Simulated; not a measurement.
# Cu4Sc4O8, PBE +U: a self-consistent calculation at fixed positions

Program: an electronic-structure code (development build), plane waves with its own PAW datasets. The cell matches entry 4000159 of the Crystallography Open Database, at 1.011 times its volume per atom.

## Input

Lengths are in Å, energies in eV and positions fractional. Keys for the starting density, mixing and convergence are left out.

```yaml
crystal:
  lattice:
    - [1.61421903, 2.79590525, 0.0]
    - [4.84265709, -2.79590525, 0.0]
    - [0.0, 0.0, 11.44969313]
  atoms:
    - { symbol: Cu, position: [0.0, 0.3333, 0.25] }
    - { symbol: Cu, position: [0.5, 0.8333, 0.25] }
    - { symbol: Cu, position: [0.49995, 0.16665, 0.75] }
    - { symbol: Cu, position: [0.99995, 0.66665, 0.75] }
    - { symbol: Sc, position: [0.0, 0.0, 0.0] }
    - { symbol: Sc, position: [0.5, 0.5, 0.0] }
    - { symbol: Sc, position: [0.0, 0.0, 0.5] }
    - { symbol: Sc, position: [0.5, 0.5, 0.5] }
    - { symbol: O, position: [0.0, 0.3333, 0.08945] }
    - { symbol: O, position: [0.5, 0.8333, 0.08945] }
    - { symbol: O, position: [0.49995, 0.16665, 0.58945] }
    - { symbol: O, position: [0.99995, 0.66665, 0.58945] }
    - { symbol: O, position: [0.0, 0.3333, 0.41055] }
    - { symbol: O, position: [0.5, 0.8333, 0.41055] }
    - { symbol: O, position: [5.0e-05, 0.66665, 0.91055] }
    - { symbol: O, position: [0.50005, 0.16665, 0.91055] }
kpoints:
  mp_grid: { grid: [6, 3, 2], shift: [0.5, 0.5, 0.0] }
magnetization:
  spin_polarized: true
scf:
  occupations: { method: fermi_dirac }
hamiltonian:
  pseudopotentials: { kind: paw }
  xc: pbe
  hubbard:
    projectors: all-electron-ortho-atomic
    sites: [{ species: Cu, l: d, u_eff: 1.19 }]
basis:
  ecutwfc: 420
```

## Result

- Free energy: -39600.8413 eV per cell, -2475.0526 eV per atom (its zero depends on the PAW datasets)
- Energy extrapolated to zero smearing: -39600.8413 eV per cell
- Valence electrons: 168
- k-points at the start of the run: 18
- Spin: collinear, with every site's spin moment under 0.01 μB

Electrons near each atom are the smooth valence density's integral over a sphere (radii in Å: Cu 1.40, Sc 1.40, O 0.95). The spheres may overlap, only waves up to 11 Å⁻¹ are summed, and the values aren't ionic charges.

| Atom | Electrons |
|---|---|
| Cu 1 | 18.98 |
| Cu 2 | 18.98 |
| Cu 3 | 18.98 |
| Cu 4 | 18.98 |
| Sc 5 | 9.93 |
| Sc 6 | 9.93 |
| Sc 7 | 9.93 |
| Sc 8 | 9.93 |
| O 9 | 5.77 |
| O 10 | 5.77 |
| O 11 | 5.76 |
| O 12 | 5.76 |
| O 13 | 5.76 |
| O 14 | 5.76 |
| O 15 | 5.77 |
| O 16 | 5.77 |

Long-wave Fourier components of the smooth valence density, as its integral over the cell times exp(-iG·r), in electrons:

| h k l | d, Å | Re | Im |
|---|---|---|---|
| 0 0 2 | 5.725 | -14.2 | 0.00 |
| 0 0 4 | 2.862 | 59.7 | 0.00 |
| 1 1 0 | 2.796 | -21.7 | -0.01 |
| 0 2 0 | 2.796 | -21.7 | -0.01 |
| 1 -1 0 | 2.796 | -21.7 | 0.00 |
| 1 1 1 | 2.716 | -63.4 | -0.02 |
| 1 1 -1 | 2.716 | 63.5 | 0.02 |
| 0 2 1 | 2.716 | 63.4 | 0.02 |
| 0 2 -1 | 2.716 | -63.4 | -0.02 |
| 1 -1 1 | 2.716 | 63.5 | 0.00 |
| 1 -1 -1 | 2.716 | -63.5 | 0.00 |
| 1 1 2 | 2.512 | 41.1 | 0.01 |
| 1 1 -2 | 2.512 | 41.1 | 0.00 |
| 0 2 2 | 2.512 | 41.1 | 0.01 |

This state isn't known to be the ground state.
